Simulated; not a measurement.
# CoF3K, r2SCAN +U with spin-orbit coupling: a self-consistent calculation at fixed positions

Program: an electronic-structure code (development build), plane waves with its own PAW datasets. The cell is a known structure type with other elements put in, at an estimated volume. It was generated, and needn't be a real material.

## Input

Lengths are in Å, energies in eV and positions fractional. Keys for the starting density, mixing and convergence are left out.

```yaml
crystal:
  lattice:
    - [4.103103, 0.0, 0.0]
    - [0.0, 4.103103, 0.0]
    - [0.0, 0.0, 4.103103]
  atoms:
    - { symbol: Co, position: [0.5, 0.5, 0.5], spin: 3, spin_axis: [1.0, 0.0, 0.0] }
    - { symbol: F, position: [0.0, 0.5, 0.5] }
    - { symbol: F, position: [0.5, 0.0, 0.5] }
    - { symbol: F, position: [0.5, 0.5, 0.0] }
    - { symbol: K, position: [0.0, 0.0, 0.0] }
kpoints:
  mp_grid: { grid: [5, 5, 5], shift: [0.5, 0.5, 0.5] }
magnetization:
  noncollinear: true
  spin_orbit: true
scf:
  occupations: { method: cold, width: 0.0332 }
hamiltonian:
  pseudopotentials: { kind: paw_fr }
  xc: r2scan
  hubbard:
    projectors: all-electron-ortho-atomic
    sites: [{ species: Co, l: d, u_eff: 3.82 }]
basis:
  ecutwfc: 500
```

## Result

- Free energy: -9105.2043 eV per cell, -1821.0409 eV per atom (its zero depends on the PAW datasets)
- Energy extrapolated to zero smearing: -9105.2043 eV per cell
- Valence electrons: 47
- k-points at the start of the run: 125 (the crystal's symmetry wasn't imposed)
- Spin: spinor wavefunctions
- Total spin moment of the cell: about (3.0, 0.0, 0.0) μB

Electrons near each atom are the smooth valence density's integral over a sphere (radii in Å: Co 1.39, F 0.96, K 1.40). The spheres may overlap, only waves up to 11 Å⁻¹ are summed, and the values aren't ionic charges. The spin moments are the program's own, under a smooth weight round each atom that overlaps its neighbours', so an atom can show some of a neighbour's spin and they needn't add up to the total.

| Atom | Electrons | Spin moment (x, y, z), μB |
|---|---|---|
| Co 1 | 16.31 | 2.72, 0.00, 0.00 |
| F 2 | 6.75 | 0.21, 0.00, 0.00 |
| F 3 | 6.75 | 0.19, 0.00, 0.00 |
| F 4 | 6.75 | 0.19, 0.00, 0.00 |
| K 5 | 7.81 | 0.00, 0.00, 0.00 |

Eigenvalues of the Hubbard occupation matrices (spin and orbital together):

- Co 1 3d: 0.03 0.07 0.07 1.00 1.00 1.00 1.00 1.00 1.00 1.00

Long-wave Fourier components of the smooth valence density, as its integral over the cell times exp(-iG·r), in electrons:

| h k l | d, Å | Re | Im |
|---|---|---|---|
| 0 0 1 | 4.103 | -13.9 | 0.00 |
| 0 1 0 | 4.103 | -13.9 | 0.00 |
| 1 0 0 | 4.103 | -13.9 | 0.00 |
| 0 1 1 | 2.901 | 11.7 | 0.00 |
| 0 1 -1 | 2.901 | 11.6 | 0.00 |
| 1 0 1 | 2.901 | 11.6 | 0.00 |
| 1 0 -1 | 2.901 | 11.6 | 0.00 |
| 1 1 0 | 2.901 | 11.6 | 0.00 |
| 1 -1 0 | 2.901 | 11.6 | 0.00 |
| 1 1 1 | 2.369 | 7.14 | 0.00 |
| 1 1 -1 | 2.369 | 7.15 | 0.00 |
| 1 -1 1 | 2.369 | 7.15 | 0.00 |
| 1 -1 -1 | 2.369 | 7.14 | 0.00 |
| 0 0 2 | 2.052 | 25.2 | 0.00 |

A later search on this cell and these settings reached a state 3.4 meV per atom lower, so the state above isn't the ground state.
